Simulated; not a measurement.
# Tb3Pd3Ga3, a composed functional: a self-consistent calculation at fixed positions

Program: an electronic-structure code (development build), plane waves with its own PAW datasets. The cell is a known structure type with other elements put in, at an estimated volume. It was generated, and needn't be a real material.

## Input

Lengths are in Å, energies in eV and positions fractional. Keys for the starting density, mixing and convergence are left out.

```yaml
crystal:
  lattice:
    - [3.694039, 6.39826, 0.0]
    - [-3.694039, 6.39826, 0.0]
    - [0.0, 0.0, 3.594432]
  atoms:
    - { symbol: Tb, position: [0.585, 0.415, 0.5] }
    - { symbol: Tb, position: [0.415, 0.0, 0.5] }
    - { symbol: Tb, position: [0.0, 0.585, 0.5] }
    - { symbol: Pd, position: [0.0, 0.0, 0.5] }
    - { symbol: Ga, position: [0.245, 0.755, 0.0] }
    - { symbol: Ga, position: [0.755, 0.0, 0.0] }
    - { symbol: Ga, position: [0.0, 0.245, 0.0] }
    - { symbol: Pd, position: [0.3333, 0.3334, 0.0] }
    - { symbol: Pd, position: [0.6667, 0.6666, 0.0] }
kpoints:
  mp_grid: { grid: [3, 3, 5], shift: [0.0, 0.0, 0.0] }
magnetization:
  spin_polarized: false
scf:
  occupations: { method: fermi_dirac }
  lower_state_search: "off"
hamiltonian:
  pseudopotentials: { kind: paw }
  xc: { exchange: rpw86, correlation: pbe }
basis:
  ecutwfc: 420
```

## Result

- Free energy: -62509.6829 eV per cell, -6945.5203 eV per atom (its zero depends on the PAW datasets)
- Energy extrapolated to zero smearing: -62508.7093 eV per cell
- Valence electrons: 150
- k-points at the start of the run: 12
- Spin: not polarised

Electrons near each atom are the smooth valence density's integral over a sphere (radii in Å: Tb 1.40, Pd 1.40, Ga 1.40). The spheres may overlap, only waves up to 11 Å⁻¹ are summed, and the values aren't ionic charges.

| Atom | Electrons |
|---|---|
| Tb 1 | 17.01 |
| Tb 2 | 17.01 |
| Tb 3 | 17.01 |
| Pd 4 | 17.61 |
| Ga 5 | 12.17 |
| Ga 6 | 12.17 |
| Ga 7 | 12.17 |
| Pd 8 | 17.41 |
| Pd 9 | 17.41 |

Long-wave Fourier components of the smooth valence density, as the integral over the cell of the density times exp(-iG·r), in electrons:

| h k l | d, Å | Re | Im |
|---|---|---|---|
| 0 1 0 | 6.398 | 0.51 | 0.00 |
| 1 0 0 | 6.398 | 0.53 | 0.00 |
| 1 1 0 | 6.398 | 0.53 | 0.00 |
| 1 -1 0 | 3.694 | 14.2 | -5.84 |
| 1 2 0 | 3.694 | 14.2 | -5.84 |
| 2 1 0 | 3.694 | 14.2 | 5.84 |
| 0 0 1 | 3.594 | 3.63 | 0.00 |
| 0 2 0 | 3.199 | 14.6 | 0.00 |
| 2 0 0 | 3.199 | 14.5 | 0.00 |
| 2 2 0 | 3.199 | 14.5 | 0.00 |
| 0 1 1 | 3.134 | -5.65 | 0.00 |
| 0 1 -1 | 3.134 | -5.65 | 0.00 |
| 1 0 1 | 3.134 | -5.64 | 0.00 |
| 1 0 -1 | 3.134 | -5.64 | 0.00 |

A later search on this cell and these settings reached a state 2.9 meV per atom lower, so the state above isn't the ground state. Spin polarisation was switched off, and a magnetic state may lie much lower.
